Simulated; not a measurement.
# Cu12S12, r2SCAN: a self-consistent calculation at fixed positions

Program: an electronic-structure code (development build), plane waves with its own PAW datasets. The cell is strained, with displaced atoms. It was generated, and needn't be a real material.

## Input

Lengths are in Å, energies in eV and positions fractional. Keys for the starting density, mixing and convergence are left out.

```yaml
crystal:
  lattice:
    - [5.719633, 3.230358, 0.052343]
    - [-1.94547, 3.297779, 0.064942]
    - [3.805418, 0.27362, 16.400138]
  atoms:
    - { symbol: Cu, position: [0.20264, 0.120571, 0.251896] }
    - { symbol: Cu, position: [0.700619, 0.636759, 0.252014] }
    - { symbol: Cu, position: [0.295358, 0.359926, 0.747303] }
    - { symbol: Cu, position: [0.799496, 0.866746, 0.748792] }
    - { symbol: Cu, position: [0.115803, 0.55762, 0.107004] }
    - { symbol: Cu, position: [0.608218, 0.07197, 0.109497] }
    - { symbol: Cu, position: [0.028422, 0.304201, 0.608114] }
    - { symbol: Cu, position: [0.530135, 0.792107, 0.603039] }
    - { symbol: Cu, position: [0.459773, 0.220243, 0.395113] }
    - { symbol: Cu, position: [0.971831, 0.686002, 0.390202] }
    - { symbol: Cu, position: [0.39126, 0.952528, 0.887046] }
    - { symbol: Cu, position: [0.878379, 0.438587, 0.890232] }
    - { symbol: S, position: [0.04379, 0.613499, 0.250923] }
    - { symbol: S, position: [0.538978, 0.142731, 0.252475] }
    - { symbol: S, position: [0.466383, 0.891474, 0.747466] }
    - { symbol: S, position: [0.963339, 0.368414, 0.75156] }
    - { symbol: S, position: [0.461496, 0.527245, 0.065282] }
    - { symbol: S, position: [0.956875, 0.038337, 0.064149] }
    - { symbol: S, position: [0.215284, 0.783558, 0.567999] }
    - { symbol: S, position: [0.716218, 0.288046, 0.564271] }
    - { symbol: S, position: [0.28784, 0.718912, 0.436321] }
    - { symbol: S, position: [0.789838, 0.226872, 0.434373] }
    - { symbol: S, position: [0.033281, 0.962068, 0.935245] }
    - { symbol: S, position: [0.528781, 0.452259, 0.934704] }
kpoints:
  mp_grid: { grid: [3, 5, 2], shift: [0.0, 0.0, 0.5] }
magnetization:
  spin_polarized: false
scf:
  occupations: { method: fermi_dirac, width: 0.0176 }
  lower_state_search: "off"
hamiltonian:
  pseudopotentials: { kind: paw }
  xc: r2scan
basis:
  ecutwfc: 500
```

## Result

- Free energy: -90451.1016 eV per cell, -3768.7959 eV per atom (its zero depends on the PAW datasets)
- Energy extrapolated to zero smearing: -90451.0974 eV per cell
- Valence electrons: 300
- k-points at the start of the run: 15
- Spin: not polarised

Electrons near each atom are the smooth valence density's integral over a sphere (radii in Å: Cu 1.40, S 1.32). The spheres may overlap, only waves up to 11 Å⁻¹ are summed, and the values aren't ionic charges.

| Atom | Electrons |
|---|---|
| Cu 1 | 18.90 |
| Cu 2 | 18.84 |
| Cu 3 | 18.88 |
| Cu 4 | 18.87 |
| Cu 5 | 18.70 |
| Cu 6 | 18.74 |
| Cu 7 | 18.75 |
| Cu 8 | 18.76 |
| Cu 9 | 18.76 |
| Cu 10 | 18.79 |
| Cu 11 | 18.74 |
| Cu 12 | 18.74 |
| S 13 | 5.64 |
| S 14 | 5.64 |
| S 15 | 5.64 |
| S 16 | 5.66 |
| S 17 | 5.49 |
| S 18 | 5.48 |
| S 19 | 5.48 |
| S 20 | 5.49 |
| S 21 | 5.48 |
| S 22 | 5.49 |
| S 23 | 5.46 |
| S 24 | 5.48 |

Long-wave Fourier components of the smooth valence density, as the integral over the cell of the density times exp(-iG·r), in electrons:

| h k l | d, Å | Re | Im |
|---|---|---|---|
| 0 0 1 | 16.398 | -2.04 | 0.36 |
| 0 0 2 | 8.199 | -34.4 | 0.53 |
| 1 0 1 | 6.460 | -1.78 | 1.65 |
| 1 0 0 | 6.419 | -0.99 | -0.96 |
| 1 0 2 | 5.670 | -2.12 | 0.29 |
| 1 0 -1 | 5.589 | 1.14 | 1.13 |
| 0 0 3 | 5.466 | -0.80 | -0.39 |
| 1 0 3 | 4.679 | 1.36 | -2.17 |
| 1 0 -2 | 4.603 | -0.86 | 0.15 |
| 0 0 4 | 4.099 | -40.0 | -3.86 |
| 1 0 4 | 3.844 | 0.40 | 0.44 |
| 0 1 0 | 3.816 | -3.25 | -3.92 |
| 0 1 -1 | 3.786 | 2.03 | -4.21 |
| 1 0 -3 | 3.785 | 7.13 | -0.08 |

This state isn't known to be the ground state.
